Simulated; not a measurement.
# As2Mn2Yb, PBE: a self-consistent calculation at fixed positions

Program: an electronic-structure code (development build), plane waves with its own PAW datasets. The cell is strained, with displaced atoms. It was generated, and needn't be a real material.

## Input

Lengths are in Å, energies in eV and positions fractional. Keys for the starting density, mixing and convergence are left out.

```yaml
crystal:
  lattice:
    - [2.082507, 3.605345, 0.146245]
    - [-2.103476, 3.617451, 0.121718]
    - [0.040418, 0.254944, 7.002239]
  atoms:
    - { symbol: As, position: [0.338645, 0.316505, 0.264473] }
    - { symbol: As, position: [0.687973, 0.701581, 0.763974] }
    - { symbol: Mn, position: [0.321069, 0.311003, 0.621941] }
    - { symbol: Mn, position: [0.655693, 0.645051, 0.379241] }
    - { symbol: Yb, position: [0.002381, 0.985237, 0.994128] }
kpoints:
  mp_grid: { grid: [5, 5, 3], shift: [0.0, 0.5, 0.0] }
magnetization:
  spin_polarized: true
scf:
  occupations: { method: fermi_dirac }
hamiltonian:
  pseudopotentials: { kind: paw }
  xc: pbe
basis:
  ecutwfc: 420
```

## Result

- Free energy: -31307.4729 eV per cell, -6261.4946 eV per atom (its zero depends on the PAW datasets)
- Energy extrapolated to zero smearing: -31307.4046 eV per cell
- Valence electrons: 84
- k-points at the start of the run: 38
- Spin: collinear
- Total spin moment of the cell: about 0.1 μB

Electrons near each atom are the smooth valence density's integral over a sphere (radii in Å: As 1.40, Mn 1.40, Yb 1.40). The spheres may overlap, only waves up to 11 Å⁻¹ are summed, and the values aren't ionic charges. The spin moments are the program's own, from other spheres that don't overlap.

| Atom | Electrons | Spin moment, μB |
|---|---|---|
| As 1 | 14.30 | -0.01 |
| As 2 | 14.31 | 0.00 |
| Mn 3 | 14.25 | -3.51 |
| Mn 4 | 14.17 | 3.67 |
| Yb 5 | 22.04 | 0.00 |

Long-wave Fourier components of the smooth valence density, as its integral over the cell times exp(-iG·r), in electrons:

| h k l | d, Å | Re | Im |
|---|---|---|---|
| 0 0 1 | 6.988 | 1.90 | 0.91 |
| 0 1 0 | 3.630 | -1.19 | 0.57 |
| 1 0 0 | 3.610 | -3.46 | -0.23 |
| 1 1 0 | 3.604 | -8.23 | 1.12 |
| 0 0 2 | 3.494 | -2.96 | 5.26 |
| 1 1 1 | 3.304 | 27.8 | -2.70 |
| 1 0 1 | 3.270 | 19.3 | 5.12 |
| 0 1 1 | 3.257 | 18.0 | 7.95 |
| 0 1 -1 | 3.187 | 31.5 | 0.87 |
| 1 0 -1 | 3.147 | 30.3 | -1.15 |
| 1 1 -1 | 3.111 | 21.3 | 5.80 |
| 1 1 2 | 2.606 | 41.9 | 1.66 |
| 1 0 2 | 2.572 | 6.27 | -2.38 |
| 0 1 2 | 2.551 | 4.43 | -1.21 |

This state isn't known to be the ground state.
